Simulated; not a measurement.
# V4In2, PBEsol: a self-consistent calculation at fixed positions

Program: an electronic-structure code (development build), plane waves with its own PAW datasets. The cell is a known structure type with other elements put in, at an estimated volume. It was generated, and needn't be a real material.

## Input

Lengths are in Å, energies in eV and positions fractional. Keys for the starting density, mixing and convergence are left out.

```yaml
crystal:
  lattice:
    - [2.37211058, 4.10861171, 0.0]
    - [-2.37211058, 4.10861171, 0.0]
    - [0.0, 0.0, 5.89555636]
  atoms:
    - { symbol: V, position: [0.0, 0.0, 0.0] }
    - { symbol: V, position: [0.0, 0.0, 0.5] }
    - { symbol: V, position: [0.3333, 0.3334, 0.75] }
    - { symbol: V, position: [0.6666, 0.6667, 0.25] }
    - { symbol: In, position: [0.3333, 0.3334, 0.25] }
    - { symbol: In, position: [0.6666, 0.6667, 0.75] }
kpoints:
  mp_grid: { grid: [5, 5, 3], shift: [0.0, 0.0, 0.5] }
magnetization:
  spin_polarized: false
scf:
  occupations: { method: fermi_dirac }
  lower_state_search: "off"
hamiltonian:
  pseudopotentials: { kind: paw }
  xc: pbesol
basis:
  ecutwfc: 420
```

## Result

- Free energy: -22588.7157 eV per cell, -3764.7860 eV per atom (its zero depends on the PAW datasets)
- Energy extrapolated to zero smearing: -22588.5666 eV per cell
- Valence electrons: 78
- k-points at the start of the run: 18
- Spin: not polarised

Electrons near each atom are the smooth valence density's integral over a sphere (radii in Å: V 1.40, In 1.40). The spheres may overlap, only waves up to 11 Å⁻¹ are summed, and the values aren't ionic charges.

| Atom | Electrons |
|---|---|
| V 1 | 11.78 |
| V 2 | 11.78 |
| V 3 | 11.90 |
| V 4 | 11.90 |
| In 5 | 11.64 |
| In 6 | 11.64 |

Long-wave Fourier components of the smooth valence density, as its integral over the cell times exp(-iG·r), in electrons:

| h k l | d, Å | Re | Im |
|---|---|---|---|
| 0 1 0 | 4.109 | 0.56 | 0.01 |
| 1 0 0 | 4.109 | 0.56 | -0.01 |
| 1 1 0 | 4.109 | 0.57 | 0.00 |
| 0 1 1 | 3.371 | 1.13 | 0.00 |
| 0 1 -1 | 3.371 | -1.13 | 0.00 |
| 1 0 1 | 3.371 | 1.13 | 0.00 |
| 1 0 -1 | 3.371 | -1.13 | 0.00 |
| 1 1 1 | 3.371 | -1.13 | 0.00 |
| 1 1 -1 | 3.371 | 1.13 | 0.00 |
| 0 0 2 | 2.948 | -15.0 | 0.00 |
| 0 1 2 | 2.395 | 26.4 | 0.00 |
| 0 1 -2 | 2.395 | 26.4 | 0.00 |
| 1 0 2 | 2.395 | 26.4 | 0.00 |
| 1 0 -2 | 2.395 | 26.4 | 0.00 |

This state isn't known to be the ground state.
